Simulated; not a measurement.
# F8, HSE06: a self-consistent calculation at fixed positions

Program: an electronic-structure code (development build), plane waves with its own PAW datasets. The cell is strained, with displaced atoms. It was generated, and needn't be a real material.

## Input

Lengths are in Å, energies in eV and positions fractional. Keys for the starting density, mixing and convergence are left out.

```yaml
crystal:
  lattice:
    - [2.832607, 5.036533, 0.008394]
    - [2.789436, -1.654715, -0.022443]
    - [2.850026, 1.656688, -7.441009]
  atoms:
    - { symbol: F, position: [0.356213, 0.307259, 0.896631] }
    - { symbol: F, position: [0.837463, 0.8043, 0.904806] }
    - { symbol: F, position: [0.222497, 0.593992, 0.604361] }
    - { symbol: F, position: [0.709334, 0.095201, 0.603598] }
    - { symbol: F, position: [0.155652, 0.152561, 0.097461] }
    - { symbol: F, position: [0.668272, 0.688446, 0.091166] }
    - { symbol: F, position: [0.270029, 0.900134, 0.40118] }
    - { symbol: F, position: [0.784016, 0.383958, 0.395403] }
kpoints:
  mp_grid: { grid: [2, 4, 2], shift: [0, 0, 0] }
magnetization:
  spin_polarized: false
scf:
  occupations: { method: gaussian, width: 0.0155 }
hamiltonian:
  pseudopotentials: { kind: paw }
  xc: hse06
basis:
  ecutwfc: 420
```

## Result

The hybrid ran on the mesh above. Its free energy and density were then corrected to a 4×6×3 mesh, by adding the change that a PBE run showed between the two meshes.

- Free energy: -6439.1872 eV per cell, -804.8984 eV per atom (its zero depends on the PAW datasets)
- Valence electrons: 56
- k-points at the start of the run: 12
- Spin: not polarised

Electrons near each atom are the smooth valence density's integral over a sphere (radii in Å: F 0.96). The spheres may overlap, only waves up to 11 Å⁻¹ are summed, and the values aren't ionic charges.

| Atom | Electrons |
|---|---|
| F 1 | 6.40 |
| F 2 | 6.55 |
| F 3 | 6.36 |
| F 4 | 6.37 |
| F 5 | 6.40 |
| F 6 | 6.55 |
| F 7 | 6.36 |
| F 8 | 6.37 |

Long-wave Fourier components of the smooth valence density, as its integral over the cell times exp(-iG·r), in electrons:

| h k l | d, Å | Re | Im |
|---|---|---|---|
| 0 0 1 | 7.433 | 0.56 | 0.49 |
| 1 0 0 | 5.389 | -0.15 | 0.48 |
| 1 0 1 | 5.380 | 0.04 | -0.38 |
| 1 0 -1 | 3.766 | -0.25 | 2.39 |
| 1 0 2 | 3.756 | -0.28 | 0.51 |
| 0 0 2 | 3.717 | 14.5 | 0.15 |
| 0 1 1 | 3.177 | 0.46 | 0.17 |
| 0 1 0 | 3.159 | 1.29 | 0.17 |
| 2 0 1 | 2.888 | 2.24 | 1.41 |
| 1 -1 0 | 2.856 | 4.89 | -1.72 |
| 1 1 1 | 2.800 | -36.1 | -2.13 |
| 0 1 2 | 2.730 | 1.62 | 0.20 |
| 0 1 -1 | 2.696 | 0.39 | 1.82 |
| 2 0 0 | 2.695 | -25.8 | -0.40 |

This state isn't known to be the ground state.
